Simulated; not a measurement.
# Tl3Y, LDA: a self-consistent calculation at fixed positions

Program: an electronic-structure code (development build), plane waves with its own PAW datasets. The cell is a slab in vacuum. It was generated, and needn't be a real material.

## Input

Lengths are in Å, energies in eV and positions fractional. Keys for the starting density, mixing and convergence are left out.

```yaml
crystal:
  lattice:
    - [4.763434, 0.0, 0.0]
    - [-0.071845, -4.58797, 0.0]
    - [0.0, 0.0, 19.41402082]
  atoms:
    - { symbol: Tl, position: [0.948093, 0.485443, 0.4378279] }
    - { symbol: Tl, position: [0.552481, 0.559421, 0.56098477] }
    - { symbol: Tl, position: [0.546962, 0.041112, 0.44184049] }
    - { symbol: "Y", position: [0.971575, 0.986167, 0.5621721] }
kpoints:
  mp_grid: { grid: [4, 4, 1], shift: [0.5, 0.5, 0.0] }
magnetization:
  spin_polarized: false
scf:
  occupations: { method: methfessel_paxton, width: 0.1939 }
  lower_state_search: "off"
hamiltonian:
  pseudopotentials: { kind: paw }
  xc: lda
efield:
  axis: 3
  dipole_correction: true
  amplitude: -0.199
basis:
  ecutwfc: 420
```

## Result

- Free energy: -37183.4098 eV per cell, -9295.8524 eV per atom (its zero depends on the PAW datasets)
- Energy extrapolated to zero smearing: -37183.4102 eV per cell
- Valence electrons: 50
- k-points at the start of the run: 8
- Spin: not polarised

Electrons near each atom are the smooth valence density's integral over a sphere (radii in Å: Tl 1.40, Y 1.40). The spheres may overlap, only waves up to 11 Å⁻¹ are summed, and the values aren't ionic charges.

| Atom | Electrons |
|---|---|
| Tl 1 | 11.32 |
| Tl 2 | 11.42 |
| Tl 3 | 11.33 |
| Y 4 | 8.81 |

Long-wave Fourier components of the smooth valence density, as its integral over the cell times exp(-iG·r), in electrons:

| h k l | d, Å | Re | Im |
|---|---|---|---|
| 0 0 1 | 19.414 | -45.5 | -0.55 |
| 0 0 2 | 9.707 | 33.5 | 1.13 |
| 0 0 3 | 6.471 | -17.5 | -1.64 |
| 0 0 4 | 4.854 | 1.70 | 1.91 |
| 1 0 0 | 4.763 | -2.02 | 10.6 |
| 1 0 1 | 4.626 | 2.39 | -10.6 |
| 1 0 -1 | 4.626 | 1.45 | -8.76 |
| 0 1 0 | 4.588 | -1.95 | 0.89 |
| 0 1 1 | 4.465 | -1.10 | -1.12 |
| 0 1 -1 | 4.465 | 4.47 | -0.47 |
| 1 0 2 | 4.276 | -2.50 | 8.78 |
| 1 0 -2 | 4.276 | -0.80 | 5.66 |
| 0 1 2 | 4.148 | 3.93 | 1.14 |
| 0 1 -2 | 4.148 | -5.93 | -0.08 |

This state isn't known to be the ground state.
